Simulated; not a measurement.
# Cs3Cl6Sc, PBE: a self-consistent calculation at fixed positions

Program: an electronic-structure code (development build), plane waves with its own PAW datasets. The cell is disordered. It was generated, and needn't be a real material.

## Input

Lengths are in Å, energies in eV and positions fractional. Keys for the starting density, mixing and convergence are left out.

```yaml
crystal:
  lattice:
    - [7.045026, -0.344707, 0.186835]
    - [0.195811, 6.786248, 0.311493]
    - [-0.287502, -0.112667, 7.327994]
  atoms:
    - { symbol: Cs, position: [0.34474, 0.748808, 0.142975] }
    - { symbol: Cs, position: [0.969934, 0.509917, 0.548236] }
    - { symbol: Cs, position: [0.581537, 0.969914, 0.637491] }
    - { symbol: Cl, position: [0.661805, 0.384736, 0.212648] }
    - { symbol: Cl, position: [0.770942, 0.981729, 0.140336] }
    - { symbol: Cl, position: [0.008555, 0.912111, 0.845036] }
    - { symbol: Cl, position: [0.065256, 0.113879, 0.285815] }
    - { symbol: Cl, position: [0.35663, 0.305902, 0.367592] }
    - { symbol: Cl, position: [0.835501, 0.278164, 0.940612] }
    - { symbol: Sc, position: [0.248336, 0.254099, 0.931572] }
kpoints:
  mp_grid: { grid: [3, 3, 3], shift: [0.5, 0.5, 0.5] }
magnetization:
  spin_polarized: false
scf:
  occupations: { method: fermi_dirac }
  lower_state_search: "off"
hamiltonian:
  pseudopotentials: { kind: paw }
  xc: pbe
basis:
  ecutwfc: 420
```

## Result

- Free energy: -25631.1873 eV per cell, -2563.1187 eV per atom (its zero depends on the PAW datasets)
- Energy extrapolated to zero smearing: -25631.0273 eV per cell
- Valence electrons: 80
- k-points at the start of the run: 14
- Spin: not polarised

Electrons near each atom are the smooth valence density's integral over a sphere (radii in Å: Cs 1.40, Cl 1.28, Sc 1.40). The spheres may overlap, only waves up to 11 Å⁻¹ are summed, and the values aren't ionic charges.

| Atom | Electrons |
|---|---|
| Cs 1 | 6.70 |
| Cs 2 | 6.69 |
| Cs 3 | 6.68 |
| Cl 4 | 6.18 |
| Cl 5 | 6.21 |
| Cl 6 | 6.18 |
| Cl 7 | 6.16 |
| Cl 8 | 6.17 |
| Cl 9 | 6.21 |
| Sc 10 | 9.20 |

Long-wave Fourier components of the smooth valence density, as its integral over the cell times exp(-iG·r), in electrons:

| h k l | d, Å | Re | Im |
|---|---|---|---|
| 0 0 1 | 7.331 | 11.1 | -8.35 |
| 1 0 0 | 7.054 | 5.96 | -1.24 |
| 0 1 0 | 6.792 | 7.89 | -16.7 |
| 1 0 -1 | 5.112 | 3.26 | -7.49 |
| 0 1 1 | 5.056 | 2.61 | -1.32 |
| 1 0 1 | 5.054 | 2.14 | 4.97 |
| 1 -1 0 | 4.939 | 4.06 | 4.32 |
| 0 1 -1 | 4.912 | 9.80 | -7.67 |
| 1 1 0 | 4.848 | -0.96 | 0.73 |
| 1 -1 -1 | 4.152 | 4.65 | 8.20 |
| 1 1 1 | 4.068 | 8.35 | -13.6 |
| 1 -1 1 | 4.042 | 6.63 | -0.71 |
| 1 1 -1 | 4.020 | 13.5 | 7.98 |
| 0 0 2 | 3.665 | -1.28 | 2.20 |

This state isn't known to be the ground state.
